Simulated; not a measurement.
# YbPt3, a composed functional: a self-consistent calculation at fixed positions

Program: an electronic-structure code (development build), plane waves with its own PAW datasets. The cell is a slab in vacuum. It was generated, and needn't be a real material.

## Input

Lengths are in Å, energies in eV and positions fractional. Keys for the starting density, mixing and convergence are left out.

```yaml
crystal:
  lattice:
    - [4.07311, 0.0, 0.0]
    - [0.008944, 4.080785, 0.0]
    - [0.0, 0.0, 19.14758491]
  atoms:
    - { symbol: Yb, position: [0.989735, 0.007655, 0.44681761] }
    - { symbol: Pt, position: [0.491572, 0.513067, 0.44392022] }
    - { symbol: Pt, position: [0.018062, 0.503705, 0.55156506] }
    - { symbol: Pt, position: [0.504053, 0.982974, 0.55607979] }
kpoints:
  mp_grid: { grid: [5, 5, 1], shift: [0.5, 0.5, 0.0] }
magnetization:
  spin_polarized: false
scf:
  occupations: { method: cold, width: 0.041 }
  lower_state_search: "off"
hamiltonian:
  pseudopotentials: { kind: paw }
  xc:
    exchange: { pbe: { weight: 1.0, kappa: 1.285, mu: 0.1012 } }
    correlation: pbesol
efield:
  axis: 3
  dipole_correction: true
  amplitude: -0.032
basis:
  ecutwfc: 420
```

## Result

- Free energy: -50691.7179 eV per cell, -12672.9295 eV per atom (its zero depends on the PAW datasets)
- Energy extrapolated to zero smearing: -50691.7228 eV per cell
- Valence electrons: 78
- k-points at the start of the run: 13
- Spin: not polarised

Electrons near each atom are the smooth valence density's integral over a sphere (radii in Å: Yb 1.40, Pt 1.40). The spheres may overlap, only waves up to 11 Å⁻¹ are summed, and the values aren't ionic charges.

| Atom | Electrons |
|---|---|
| Yb 1 | 22.15 |
| Pt 2 | 16.91 |
| Pt 3 | 16.79 |
| Pt 4 | 16.76 |

Long-wave Fourier components of the smooth valence density, as the integral over the cell of the density times exp(-iG·r), in electrons:

| h k l | d, Å | Re | Im |
|---|---|---|---|
| 0 0 1 | 19.148 | -72.6 | -2.08 |
| 0 0 2 | 9.574 | 57.6 | 3.85 |
| 0 0 3 | 6.383 | -36.5 | -5.10 |
| 0 0 4 | 4.787 | 13.5 | 5.70 |
| 0 1 0 | 4.081 | 5.33 | 1.98 |
| 1 0 0 | 4.073 | 5.27 | -0.69 |
| 0 1 1 | 3.991 | -5.54 | -2.99 |
| 0 1 -1 | 3.991 | -4.54 | -0.65 |
| 1 0 1 | 3.984 | -4.72 | -1.23 |
| 1 0 -1 | 3.984 | -5.73 | 2.50 |
| 0 0 5 | 3.829 | 7.23 | -5.63 |
| 0 1 2 | 3.754 | 5.08 | 3.84 |
| 0 1 -2 | 3.754 | 3.24 | -1.03 |
| 1 0 2 | 3.748 | 4.07 | 3.04 |

This state isn't known to be the ground state.
